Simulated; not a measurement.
# V2F8Na2, r2SCAN: a self-consistent calculation at fixed positions

Program: an electronic-structure code (development build), plane waves with its own PAW datasets. The cell is a known structure type with other elements put in, at an estimated volume. It was generated, and needn't be a real material.

## Input

Lengths are in Å, energies in eV and positions fractional. Keys for the starting density, mixing and convergence are left out.

```yaml
crystal:
  lattice:
    - [0.0, 5.42641586, 0.0]
    - [5.42641586, 0.0, 0.0]
    - [2.71320743, 2.71320743, -5.22267413]
  atoms:
    - { symbol: V, position: [0.5, 0.0, 0.0] }
    - { symbol: V, position: [0.0, 0.5, 0.0] }
    - { symbol: F, position: [0.8043, 0.3043, 0.752] }
    - { symbol: F, position: [0.3043, 0.4437, 0.752] }
    - { symbol: F, position: [0.4437, 0.9437, 0.752] }
    - { symbol: F, position: [0.9437, 0.8043, 0.752] }
    - { symbol: F, position: [0.6957, 0.5563, 0.248] }
    - { symbol: F, position: [0.1957, 0.6957, 0.248] }
    - { symbol: F, position: [0.0563, 0.1957, 0.248] }
    - { symbol: F, position: [0.5563, 0.0563, 0.248] }
    - { symbol: Na, position: [0.25, 0.25, 0.5] }
    - { symbol: Na, position: [0.75, 0.75, 0.5] }
kpoints:
  mp_grid: { grid: [4, 4, 4], shift: [0.0, 0.0, 0.0] }
magnetization:
  spin_polarized: false
scf:
  occupations: { method: fermi_dirac }
  lower_state_search: "off"
hamiltonian:
  pseudopotentials: { kind: paw }
  xc: r2scan
basis:
  ecutwfc: 500
```

## Result

- Free energy: -15299.5133 eV per cell, -1274.9594 eV per atom (its zero depends on the PAW datasets)
- Energy extrapolated to zero smearing: -15299.3041 eV per cell
- Valence electrons: 100
- k-points at the start of the run: 13
- Spin: not polarised

Electrons near each atom are the smooth valence density's integral over a sphere (radii in Å: V 1.40, F 0.96, Na 1.40). The spheres may overlap, only waves up to 11 Å⁻¹ are summed, and the values aren't ionic charges.

| Atom | Electrons |
|---|---|
| V 1 | 12.60 |
| V 2 | 12.60 |
| F 3 | 6.74 |
| F 4 | 6.74 |
| F 5 | 6.74 |
| F 6 | 6.74 |
| F 7 | 6.74 |
| F 8 | 6.74 |
| F 9 | 6.74 |
| F 10 | 6.74 |
| Na 11 | 8.33 |
| Na 12 | 8.33 |

Long-wave Fourier components of the smooth valence density, as its integral over the cell times exp(-iG·r), in electrons:

| h k l | d, Å | Re | Im |
|---|---|---|---|
| 0 0 1 | 5.223 | 6.17 | 0.00 |
| 1 -1 0 | 3.837 | -13.0 | 0.00 |
| 1 1 1 | 3.837 | -13.0 | 0.00 |
| 1 -1 1 | 3.092 | -30.2 | 0.00 |
| 1 -1 -1 | 3.092 | -30.2 | 0.00 |
| 1 1 0 | 3.092 | -30.2 | 0.00 |
| 1 1 2 | 3.092 | -30.2 | 0.00 |
| 0 2 1 | 2.713 | 1.37 | 0.00 |
| 2 0 1 | 2.713 | 1.37 | 0.00 |
| 0 0 2 | 2.611 | -13.1 | 0.00 |
| 0 2 0 | 2.408 | 1.32 | 0.00 |
| 0 2 2 | 2.408 | 1.32 | 0.00 |
| 2 0 0 | 2.408 | 1.32 | 0.00 |
| 2 0 2 | 2.408 | 1.32 | 0.00 |

This state isn't known to be the ground state.
